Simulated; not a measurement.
# K2O4Pr2, PBE: a self-consistent calculation at fixed positions

Program: an electronic-structure code (development build), plane waves with its own PAW datasets. The cell is strained, with displaced atoms. It was generated, and needn't be a real material.

## Input

Lengths are in Å, energies in eV and positions fractional. Keys for the starting density, mixing and convergence are left out.

```yaml
crystal:
  lattice:
    - [5.539537, 3.400653, -0.026026]
    - [-1.709723, 3.163727, -0.012271]
    - [-0.08014, -2.179617, 6.185873]
  atoms:
    - { symbol: K, position: [0.004282, 0.002777, 0.002605] }
    - { symbol: K, position: [0.495685, 0.494854, 0.002047] }
    - { symbol: O, position: [0.109352, 0.361742, 0.688535] }
    - { symbol: O, position: [0.613972, 0.852892, 0.691967] }
    - { symbol: O, position: [0.389245, 0.171927, 0.312465] }
    - { symbol: O, position: [0.871105, 0.645231, 0.301638] }
    - { symbol: Pr, position: [0.247086, 0.761706, 0.505755] }
    - { symbol: Pr, position: [0.756167, 0.253937, 0.49976] }
kpoints:
  mp_grid: { grid: [3, 5, 3], shift: [0.0, 0.5, 0.0] }
magnetization:
  spin_polarized: false
scf:
  occupations: { method: fermi_dirac }
  lower_state_search: "off"
hamiltonian:
  pseudopotentials: { kind: paw }
  xc: pbe
basis:
  ecutwfc: 420
```

## Result

- Free energy: -19224.0699 eV per cell, -2403.0087 eV per atom (its zero depends on the PAW datasets)
- Energy extrapolated to zero smearing: -19223.6373 eV per cell
- Valence electrons: 68
- k-points at the start of the run: 23
- Spin: not polarised

Electrons near each atom are the smooth valence density's integral over a sphere (radii in Å: K 1.40, O 0.95, Pr 1.40). The spheres may overlap, only waves up to 11 Å⁻¹ are summed, and the values aren't ionic charges.

| Atom | Electrons |
|---|---|
| K 1 | 7.89 |
| K 2 | 7.89 |
| O 3 | 5.64 |
| O 4 | 5.61 |
| O 5 | 5.61 |
| O 6 | 5.62 |
| Pr 7 | 10.50 |
| Pr 8 | 10.51 |

Long-wave Fourier components of the smooth valence density, as its integral over the cell times exp(-iG·r), in electrons:

| h k l | d, Å | Re | Im |
|---|---|---|---|
| 1 0 0 | 6.384 | 0.23 | 0.22 |
| 0 0 1 | 6.175 | -13.8 | 0.06 |
| 1 0 -1 | 4.901 | -0.95 | -0.61 |
| 1 0 1 | 4.086 | 0.45 | 0.11 |
| 0 1 -1 | 3.454 | 0.67 | -0.37 |
| 0 1 0 | 3.442 | -0.58 | -0.57 |
| 2 0 0 | 3.192 | 0.69 | 0.31 |
| 1 1 -1 | 3.175 | 1.31 | 0.70 |
| 0 0 2 | 3.088 | 8.32 | -0.97 |
| 2 0 -1 | 3.070 | 3.95 | -0.65 |
| 1 1 0 | 3.030 | 3.73 | -0.19 |
| 1 -1 0 | 3.029 | 0.77 | -0.38 |
| 1 0 -2 | 2.999 | 0.74 | -0.21 |
| 1 -1 1 | 2.917 | 3.49 | -1.43 |

This state isn't known to be the ground state.
